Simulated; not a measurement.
# TmB2Ni2, PBE: a self-consistent calculation at fixed positions

Program: an electronic-structure code (development build), plane waves with its own PAW datasets. The cell is a known structure type with other elements put in, then strained and with its atoms displaced. It was generated, and needn't be a real material.

## Input

Lengths are in Å, energies in eV and positions fractional. Keys for the starting density, mixing and convergence are left out.

```yaml
crystal:
  lattice:
    - [-0.024098, 3.738678, 0.020522]
    - [3.67973, -0.024098, -0.01634]
    - [1.846491, 1.833836, -4.164519]
  atoms:
    - { symbol: Tm, position: [0.997531, 0.022184, 0.988766] }
    - { symbol: B, position: [0.321382, 0.370265, 0.236567] }
    - { symbol: B, position: [0.615757, 0.593691, 0.723915] }
    - { symbol: Ni, position: [0.730501, 0.28631, 0.501971] }
    - { symbol: Ni, position: [0.272993, 0.737899, 0.498961] }
kpoints:
  mp_grid: { grid: [5, 5, 4], shift: [0.0, 0.0, 0.0] }
magnetization:
  spin_polarized: true
scf:
  occupations: { method: fermi_dirac }
hamiltonian:
  pseudopotentials: { kind: paw }
  xc: pbe
basis:
  ecutwfc: 420
```

## Result

- Free energy: -24903.8627 eV per cell, -4980.7725 eV per atom (its zero depends on the PAW datasets)
- Energy extrapolated to zero smearing: -24903.7219 eV per cell
- Valence electrons: 65
- k-points at the start of the run: 51
- Spin: collinear
- Total spin moment of the cell: about 1.5 μB

Electrons near each atom are the smooth valence density's integral over a sphere (radii in Å: Tm 1.40, B 1.15, Ni 1.38). The spheres may overlap, only waves up to 11 Å⁻¹ are summed, and the values aren't ionic charges. The spin moments are the program's own, from other spheres that don't overlap.

| Atom | Electrons | Spin moment, μB |
|---|---|---|
| Tm 1 | 21.07 | 1.50 |
| B 2 | 2.78 | 0.00 |
| B 3 | 3.08 | 0.00 |
| Ni 4 | 18.38 | 0.00 |
| Ni 5 | 18.27 | 0.00 |

Long-wave Fourier components of the smooth valence density, as its integral over the cell times exp(-iG·r), in electrons:

| h k l | d, Å | Re | Im |
|---|---|---|---|
| 0 0 1 | 4.166 | -12.6 | 1.38 |
| 1 0 0 | 3.425 | 11.1 | -0.10 |
| 1 0 1 | 3.397 | 17.9 | 0.56 |
| 0 1 1 | 3.377 | 19.5 | -2.03 |
| 0 1 0 | 3.355 | 9.75 | -2.29 |
| 1 -1 0 | 2.639 | -7.92 | 0.82 |
| 1 1 1 | 2.606 | -8.91 | 2.49 |
| 1 -1 -1 | 2.244 | 34.1 | 2.57 |
| 1 0 -1 | 2.241 | 17.2 | -0.61 |
| 0 1 2 | 2.226 | 9.91 | 0.79 |
| 1 0 2 | 2.218 | 10.8 | 2.44 |
| 1 -1 1 | 2.216 | 34.3 | 4.24 |
| 1 1 0 | 2.211 | 35.0 | -3.61 |
| 1 1 2 | 2.208 | 35.0 | -1.94 |

This state isn't known to be the ground state. An open f shell has many self-consistent states, and a run often ends in a higher one.
